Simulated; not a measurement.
# Br2O2Y2, PBE: a self-consistent calculation at fixed positions

Program: an electronic-structure code (development build), plane waves with its own PAW datasets. The cell is a known structure type with other elements put in, at an estimated volume. It was generated, and needn't be a real material.

## Input

Lengths are in Å, energies in eV and positions fractional. Keys for the starting density, mixing and convergence are left out.

```yaml
crystal:
  lattice:
    - [3.71665, 0.0, 0.0]
    - [0.0, 4.139346, 0.0]
    - [0.0, 0.0, 9.107127]
  atoms:
    - { symbol: Br, position: [0.25, 0.25, 0.16758] }
    - { symbol: Br, position: [0.75, 0.75, 0.83242] }
    - { symbol: O, position: [0.75, 0.75, 0.4679] }
    - { symbol: O, position: [0.25, 0.25, 0.5321] }
    - { symbol: "Y", position: [0.75, 0.25, 0.39341] }
    - { symbol: "Y", position: [0.25, 0.75, 0.60659] }
kpoints:
  mp_grid: { grid: [5, 4, 2], shift: [0.5, 0.5, 0.5] }
magnetization:
  spin_polarized: false
scf:
  occupations: { method: fermi_dirac }
  lower_state_search: "off"
hamiltonian:
  pseudopotentials: { kind: paw }
  xc: pbe
basis:
  ecutwfc: 420
```

## Result

- Free energy: -14410.7554 eV per cell, -2401.7926 eV per atom (its zero depends on the PAW datasets)
- Energy extrapolated to zero smearing: -14410.7554 eV per cell
- Valence electrons: 48
- k-points at the start of the run: 6
- Spin: not polarised

Electrons near each atom are the smooth valence density's integral over a sphere (radii in Å: Br 1.40, O 0.95, Y 1.40). The spheres may overlap, only waves up to 11 Å⁻¹ are summed, and the values aren't ionic charges.

| Atom | Electrons |
|---|---|
| Br 1 | 6.14 |
| Br 2 | 6.14 |
| O 3 | 5.78 |
| O 4 | 5.78 |
| Y 5 | 9.14 |
| Y 6 | 9.14 |

Long-wave Fourier components of the smooth valence density, as the integral over the cell of the density times exp(-iG·r), in electrons:

| h k l | d, Å | Re | Im |
|---|---|---|---|
| 0 0 1 | 9.107 | -20.6 | 0.00 |
| 0 0 2 | 4.554 | 8.49 | 0.00 |
| 0 1 1 | 3.768 | -13.2 | 0.00 |
| 0 1 -1 | 3.768 | 13.2 | 0.00 |
| 1 0 1 | 3.441 | 3.13 | 0.00 |
| 1 0 -1 | 3.441 | -3.13 | 0.00 |
| 0 1 2 | 3.063 | 1.91 | 0.00 |
| 0 1 -2 | 3.063 | -1.91 | 0.00 |
| 0 0 3 | 3.036 | -9.01 | 0.00 |
| 1 0 2 | 2.879 | -17.8 | 0.00 |
| 1 0 -2 | 2.879 | 17.8 | 0.00 |
| 1 1 0 | 2.765 | -3.91 | 0.00 |
| 1 -1 0 | 2.765 | 3.91 | 0.00 |
| 1 1 1 | 2.646 | -1.02 | 0.00 |

This state isn't known to be the ground state.
